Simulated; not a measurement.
# Ti2Gd2Si2, revPBE: a self-consistent calculation at fixed positions

Program: an electronic-structure code (development build), plane waves with its own PAW datasets. The cell is a slab in vacuum. It was generated, and needn't be a real material.

## Input

Lengths are in Å, energies in eV and positions fractional. Keys for the starting density, mixing and convergence are left out.

```yaml
crystal:
  lattice:
    - [5.573951, 0.0, 0.0]
    - [-0.076212, -7.729098, 0.0]
    - [0.0, 0.0, 18.59059035]
  atoms:
    - { symbol: Ti, position: [0.655113, 0.017586, 0.46301143] }
    - { symbol: Ti, position: [0.155338, 0.974788, 0.45722055] }
    - { symbol: Gd, position: [0.884759, 0.640722, 0.53804623] }
    - { symbol: Gd, position: [0.373497, 0.361881, 0.5398624] }
    - { symbol: Si, position: [0.888441, 0.233194, 0.53978104] }
    - { symbol: Si, position: [0.404843, 0.744184, 0.54277945] }
kpoints:
  mp_grid: { grid: [3, 3, 1], shift: [0.0, 0.5, 0.0] }
magnetization:
  spin_polarized: false
scf:
  occupations: { method: fermi_dirac }
  lower_state_search: "off"
hamiltonian:
  pseudopotentials: { kind: paw }
  xc: revpbe
efield:
  axis: 3
  dipole_correction: true
basis:
  ecutwfc: 420
```

## Result

- Free energy: -24943.3408 eV per cell, -4157.2235 eV per atom (its zero depends on the PAW datasets)
- Energy extrapolated to zero smearing: -24942.3757 eV per cell
- Valence electrons: 68
- k-points at the start of the run: 5
- Spin: not polarised

Electrons near each atom are the smooth valence density's integral over a sphere (radii in Å: Ti 1.40, Gd 1.40, Si 1.40). The spheres may overlap, only waves up to 11 Å⁻¹ are summed, and the values aren't ionic charges.

| Atom | Electrons |
|---|---|
| Ti 1 | 10.66 |
| Ti 2 | 10.60 |
| Gd 3 | 15.84 |
| Gd 4 | 15.83 |
| Si 5 | 3.18 |
| Si 6 | 3.18 |

Long-wave Fourier components of the smooth valence density, as its integral over the cell times exp(-iG·r), in electrons:

| h k l | d, Å | Re | Im |
|---|---|---|---|
| 0 0 1 | 18.591 | -64.7 | 4.71 |
| 0 0 2 | 9.295 | 55.6 | -8.53 |
| 0 1 0 | 7.729 | 1.21 | 0.71 |
| 0 1 1 | 7.137 | -0.94 | -10.7 |
| 0 1 -1 | 7.137 | -1.33 | 9.29 |
| 0 0 3 | 6.197 | -42.8 | 10.8 |
| 0 1 2 | 5.943 | 0.59 | 19.2 |
| 0 1 -2 | 5.943 | 1.30 | -18.0 |
| 1 0 0 | 5.574 | 0.50 | -0.50 |
| 1 0 1 | 5.339 | -0.49 | 0.16 |
| 1 0 -1 | 5.339 | -0.47 | 0.60 |
| 0 1 3 | 4.835 | -0.24 | -25.3 |
| 0 1 -3 | 4.835 | -1.16 | 24.3 |
| 1 0 2 | 4.780 | 0.42 | 0.30 |

This state isn't known to be the ground state.
